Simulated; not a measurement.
# Ge, PBE: a self-consistent calculation at fixed positions

Program: an electronic-structure code (development build), plane waves with its own PAW datasets. The system is an isolated atom, molecule or cluster in a periodic box.

## Input

Lengths are in Å, energies in eV and positions fractional. Keys for the starting density, mixing and convergence are left out.

```yaml
crystal:
  lattice:
    - [11.616027, 0.0, 0.0]
    - [0.0, 8.949507, 0.0]
    - [0.0, 0.0, 8.822507]
  atoms:
    - { symbol: Ge, position: [0.510041, 0.303874, 0.508692] }
kpoints:
  mp_grid: { grid: [1, 1, 1], shift: [0.0, 0.0, 0.0] }
magnetization:
  spin_polarized: false
scf:
  occupations: { method: fermi_dirac, width: 0.0211 }
  lower_state_search: "off"
hamiltonian:
  pseudopotentials: { kind: paw }
  xc: pbe
basis:
  ecutwfc: 420
```

## Result

- Free energy: -4290.5450 eV per cell, -4290.5450 eV per atom (its zero depends on the PAW datasets)
- Energy extrapolated to zero smearing: -4290.5047 eV per cell
- Valence electrons: 14
- k-points at the start of the run: 1
- Spin: not polarised

Electrons near each atom are the smooth valence density's integral over a sphere (radii in Å: Ge 1.40). The spheres may overlap, only waves up to 11 Å⁻¹ are summed, and the values aren't ionic charges.

| Atom | Electrons |
|---|---|
| Ge 1 | 12.31 |

Long-wave Fourier components of the smooth valence density, as its integral over the cell times exp(-iG·r), in electrons:

| h k l | d, Å | Re | Im |
|---|---|---|---|
| 1 0 0 | 11.616 | -13.5 | 0.85 |
| 0 1 0 | 8.950 | -4.38 | -12.5 |
| 0 0 1 | 8.822 | -13.2 | 0.72 |
| 1 1 0 | 7.089 | 5.00 | 11.8 |
| 1 -1 0 | 7.089 | 3.48 | -12.3 |
| 1 0 1 | 7.026 | 12.7 | -1.50 |
| 1 0 -1 | 7.026 | 12.8 | -0.11 |
| 0 1 1 | 6.283 | 4.79 | 11.6 |
| 0 1 -1 | 6.283 | 3.50 | 12.0 |
| 2 0 0 | 5.808 | 12.2 | -1.55 |
| 1 1 1 | 5.526 | -5.35 | -10.9 |
| 1 1 -1 | 5.526 | -4.13 | -11.4 |
| 1 -1 1 | 5.526 | -2.66 | 11.9 |
| 1 -1 -1 | 5.526 | -3.94 | 11.5 |

This state isn't known to be the ground state.
